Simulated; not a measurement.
# Al2Ge2K, PBEsol: a self-consistent calculation at fixed positions

Program: an electronic-structure code (development build), plane waves with its own PAW datasets. The cell is a known structure type with other elements put in, at an estimated volume. It was generated, and needn't be a real material.

## Input

Lengths are in Å, energies in eV and positions fractional. Keys for the starting density, mixing and convergence are left out.

```yaml
crystal:
  lattice:
    - [0.0, 4.615223, 0.0]
    - [4.615223, 0.0, 0.0]
    - [2.307611, 2.307611, -5.598552]
  atoms:
    - { symbol: Al, position: [0.75, 0.25, 0.5] }
    - { symbol: Al, position: [0.25, 0.75, 0.5] }
    - { symbol: Ge, position: [0.386, 0.386, 0.228] }
    - { symbol: Ge, position: [0.614, 0.614, 0.772] }
    - { symbol: K, position: [0.0, 0.0, 0.0] }
kpoints:
  mp_grid: { grid: [4, 4, 3], shift: [0.0, 0.0, 0.5] }
magnetization:
  spin_polarized: false
scf:
  occupations: { method: fermi_dirac }
  lower_state_search: "off"
hamiltonian:
  pseudopotentials: { kind: paw }
  xc: pbesol
basis:
  ecutwfc: 420
```

## Result

- Free energy: -11072.3677 eV per cell, -2214.4735 eV per atom (its zero depends on the PAW datasets)
- Energy extrapolated to zero smearing: -11072.3338 eV per cell
- Valence electrons: 43
- k-points at the start of the run: 17
- Spin: not polarised

Electrons near each atom are the smooth valence density's integral over a sphere (radii in Å: Al 1.40, Ge 1.40, K 1.40). The spheres may overlap, only waves up to 11 Å⁻¹ are summed, and the values aren't ionic charges.

| Atom | Electrons |
|---|---|
| Al 1 | 1.86 |
| Al 2 | 1.86 |
| Ge 3 | 12.90 |
| Ge 4 | 12.90 |
| K 5 | 7.85 |

Long-wave Fourier components of the smooth valence density, as its integral over the cell times exp(-iG·r), in electrons:

| h k l | d, Å | Re | Im |
|---|---|---|---|
| 0 0 1 | 5.599 | 6.97 | 0.00 |
| 0 1 0 | 4.267 | -10.8 | 0.00 |
| 0 1 1 | 4.267 | -10.8 | 0.00 |
| 1 0 0 | 4.267 | -10.8 | 0.00 |
| 1 0 1 | 4.267 | -10.8 | 0.00 |
| 1 1 1 | 3.264 | 24.3 | 0.00 |
| 1 -1 0 | 3.264 | 24.3 | 0.00 |
| 0 1 2 | 2.902 | 15.3 | 0.00 |
| 0 1 -1 | 2.902 | 15.3 | 0.00 |
| 1 0 2 | 2.902 | 15.3 | 0.00 |
| 1 0 -1 | 2.902 | 15.3 | 0.00 |
| 1 1 0 | 2.819 | 7.93 | 0.00 |
| 1 1 2 | 2.819 | 7.92 | 0.00 |
| 1 -1 1 | 2.819 | 7.92 | 0.00 |

This state isn't known to be the ground state.
